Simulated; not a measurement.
# Co4Sc4O8, PBE +U: a self-consistent calculation at fixed positions

Program: an electronic-structure code (development build), plane waves with its own PAW datasets. The cell is a known structure type with other elements put in, at an estimated volume. It was generated, and needn't be a real material.

## Input

Lengths are in Å, energies in eV and positions fractional. Keys for the starting density, mixing and convergence are left out.

```yaml
crystal:
  lattice:
    - [6.31506254, 0.0, 0.0]
    - [-1.57876564, 2.73450643, 0.0]
    - [0.0, 0.0, 11.18356935]
  atoms:
    - { symbol: Co, position: [0.16665, 0.6667, 0.25], spin: 3.0 }
    - { symbol: Co, position: [0.66665, 0.6667, 0.25], spin: 3.0 }
    - { symbol: Co, position: [0.3333, 0.3333, 0.75], spin: 3.0 }
    - { symbol: Co, position: [0.8333, 0.3333, 0.75], spin: 3.0 }
    - { symbol: Sc, position: [0.0, 0.0, 0.5], spin: 0.0 }
    - { symbol: Sc, position: [0.5, 0.0, 0.5], spin: 0.0 }
    - { symbol: Sc, position: [0.0, 0.0, 0.0], spin: 0.0 }
    - { symbol: Sc, position: [0.5, 0.0, 0.0], spin: 0.0 }
    - { symbol: O, position: [0.16665, 0.6667, 0.08928], spin: 0.0 }
    - { symbol: O, position: [0.66665, 0.6667, 0.08928], spin: 0.0 }
    - { symbol: O, position: [0.3333, 0.3333, 0.58928], spin: 0.0 }
    - { symbol: O, position: [0.8333, 0.3333, 0.58928], spin: 0.0 }
    - { symbol: O, position: [0.16665, 0.6667, 0.41072], spin: 0.0 }
    - { symbol: O, position: [0.66665, 0.6667, 0.41072], spin: 0.0 }
    - { symbol: O, position: [0.33335, 0.3334, 0.91072], spin: 0.0 }
    - { symbol: O, position: [0.83335, 0.3334, 0.91072], spin: 0.0 }
kpoints:
  mp_grid: { grid: [4, 7, 2], shift: [0.5, 0.5, 0.5] }
magnetization:
  spin_polarized: true
scf:
  occupations: { method: fermi_dirac }
hamiltonian:
  pseudopotentials: { kind: paw }
  xc: pbe
  hubbard:
    projectors: all-electron-ortho-atomic
    sites:
      - { species: Co, l: d, u_eff: 6.16 }
      - { species: O, l: p, u_eff: 0.0 }
    v: [{ species: [Co, O], l: [d, p], v: 0.94, r_cut: 2.157 }]
basis:
  ecutwfc: 420
```

## Result

- Free energy: -33595.1596 eV per cell, -2099.6975 eV per atom (its zero depends on the PAW datasets)
- Energy extrapolated to zero smearing: -33595.1593 eV per cell
- Valence electrons: 160
- k-points at the start of the run: 28
- Spin: collinear
- Total spin moment of the cell: about 8.0 μB

Electrons near each atom are the smooth valence density's integral over a sphere (radii in Å: Co 1.39, Sc 1.40, O 0.95). The spheres may overlap, only waves up to 11 Å⁻¹ are summed, and the values aren't ionic charges. The spin moments are the program's own, from other spheres that don't overlap.

| Atom | Electrons | Spin moment, μB |
|---|---|---|
| Co 1 | 17.06 | 1.74 |
| Co 2 | 17.06 | 1.74 |
| Co 3 | 17.06 | 1.74 |
| Co 4 | 17.06 | 1.74 |
| Sc 5 | 10.24 | 0.00 |
| Sc 6 | 10.24 | 0.00 |
| Sc 7 | 10.24 | 0.00 |
| Sc 8 | 10.24 | 0.00 |
| O 9 | 5.82 | 0.01 |
| O 10 | 5.82 | 0.01 |
| O 11 | 5.82 | 0.01 |
| O 12 | 5.82 | 0.01 |
| O 13 | 5.82 | 0.01 |
| O 14 | 5.82 | 0.01 |
| O 15 | 5.82 | 0.01 |
| O 16 | 5.82 | 0.01 |

Long-wave Fourier components of the smooth valence density, as its integral over the cell times exp(-iG·r), in electrons:

| h k l | d, Å | Re | Im |
|---|---|---|---|
| 0 0 2 | 5.592 | -6.16 | 0.00 |
| 0 0 4 | 2.796 | 51.5 | 0.00 |
| 0 1 0 | 2.735 | -17.5 | 0.00 |
| 2 -1 0 | 2.735 | -17.5 | -0.01 |
| 2 0 0 | 2.735 | -17.5 | -0.01 |
| 0 1 1 | 2.656 | 55.8 | 0.00 |
| 0 1 -1 | 2.656 | -55.8 | 0.00 |
| 2 -1 1 | 2.656 | 55.8 | 0.02 |
| 2 -1 -1 | 2.656 | -55.8 | -0.02 |
| 2 0 1 | 2.656 | -55.8 | -0.01 |
| 2 0 -1 | 2.656 | 55.8 | 0.02 |
| 0 1 2 | 2.457 | 36.6 | 0.00 |
| 0 1 -2 | 2.457 | 36.6 | 0.00 |
| 2 -1 2 | 2.457 | 36.6 | 0.01 |

A later search on this cell and these settings reached a state 2.0 meV per atom lower, so the state above isn't the ground state.
